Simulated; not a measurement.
# Rb2La2H5, revPBE0: a self-consistent calculation at fixed positions

Program: an electronic-structure code (development build), plane waves with its own PAW datasets. The cell is a known structure type with other elements put in, then strained and with its atoms displaced. It was generated, and needn't be a real material.

## Input

Lengths are in Å, energies in eV and positions fractional. Keys for the starting density, mixing and convergence are left out.

```yaml
crystal:
  lattice:
    - [-0.11904, 4.219373, -0.115485]
    - [6.204641, -2.286416, 0.129976]
    - [1.270151, 0.169474, -7.187715]
  atoms:
    - { symbol: Rb, position: [0.58181, 0.180036, 0.12327] }
    - { symbol: Rb, position: [0.4208, 0.79321, 0.845121] }
    - { symbol: La, position: [0.872186, 0.707494, 0.420059] }
    - { symbol: La, position: [0.172506, 0.273278, 0.599776] }
    - { symbol: H, position: [0.707076, 0.343915, 0.553613] }
    - { symbol: H, position: [0.309445, 0.636062, 0.509839] }
    - { symbol: H, position: [0.95098, 0.995554, 0.502125] }
    - { symbol: H, position: [0.868833, 0.717109, 0.167507] }
    - { symbol: H, position: [0.108921, 0.291988, 0.849462] }
kpoints:
  mp_grid: { grid: [3, 2, 2], shift: [0, 0, 0] }
magnetization:
  spin_polarized: false
scf:
  occupations: { method: fermi_dirac }
hamiltonian:
  pseudopotentials: { kind: paw }
  xc: revpbe0
basis:
  ecutwfc: 420
```

## Result

The hybrid ran on the mesh above. Its free energy and density were then corrected to a 5×3×3 mesh, by adding the change that a revPBE run showed between the two meshes.

- Free energy: -19142.2277 eV per cell, -2126.9142 eV per atom (its zero depends on the PAW datasets)
- Valence electrons: 45
- k-points at the start of the run: 8
- Spin: not polarised

Electrons near each atom are the smooth valence density's integral over a sphere (radii in Å: Rb 1.40, La 1.40, H 0.66). The spheres may overlap, only waves up to 11 Å⁻¹ are summed, and the values aren't ionic charges.

| Atom | Electrons |
|---|---|
| Rb 1 | 7.47 |
| Rb 2 | 7.48 |
| La 3 | 8.44 |
| La 4 | 8.45 |
| H 5 | 0.73 |
| H 6 | 0.72 |
| H 7 | 0.77 |
| H 8 | 0.73 |
| H 9 | 0.73 |

Long-wave Fourier components of the smooth valence density, as its integral over the cell times exp(-iG·r), in electrons:

| h k l | d, Å | Re | Im |
|---|---|---|---|
| 0 0 1 | 7.194 | -7.34 | 2.23 |
| 0 1 0 | 6.054 | 0.71 | 0.13 |
| 0 1 1 | 5.061 | 5.59 | -1.49 |
| 0 1 -1 | 4.297 | 4.67 | -0.56 |
| 1 -1 0 | 4.059 | 0.25 | -0.32 |
| 1 0 0 | 3.897 | -1.13 | -0.46 |
| 0 0 2 | 3.597 | 4.69 | -1.52 |
| 1 0 1 | 3.587 | -1.27 | -0.30 |
| 1 -1 -1 | 3.538 | 0.14 | 0.34 |
| 1 -1 1 | 3.532 | -19.9 | 1.86 |
| 0 1 2 | 3.344 | -16.4 | -1.75 |
| 1 0 -1 | 3.287 | -17.5 | 1.33 |
| 0 2 0 | 3.027 | -14.6 | -1.86 |
| 1 -2 0 | 3.014 | -3.14 | 0.99 |

This state isn't known to be the ground state.
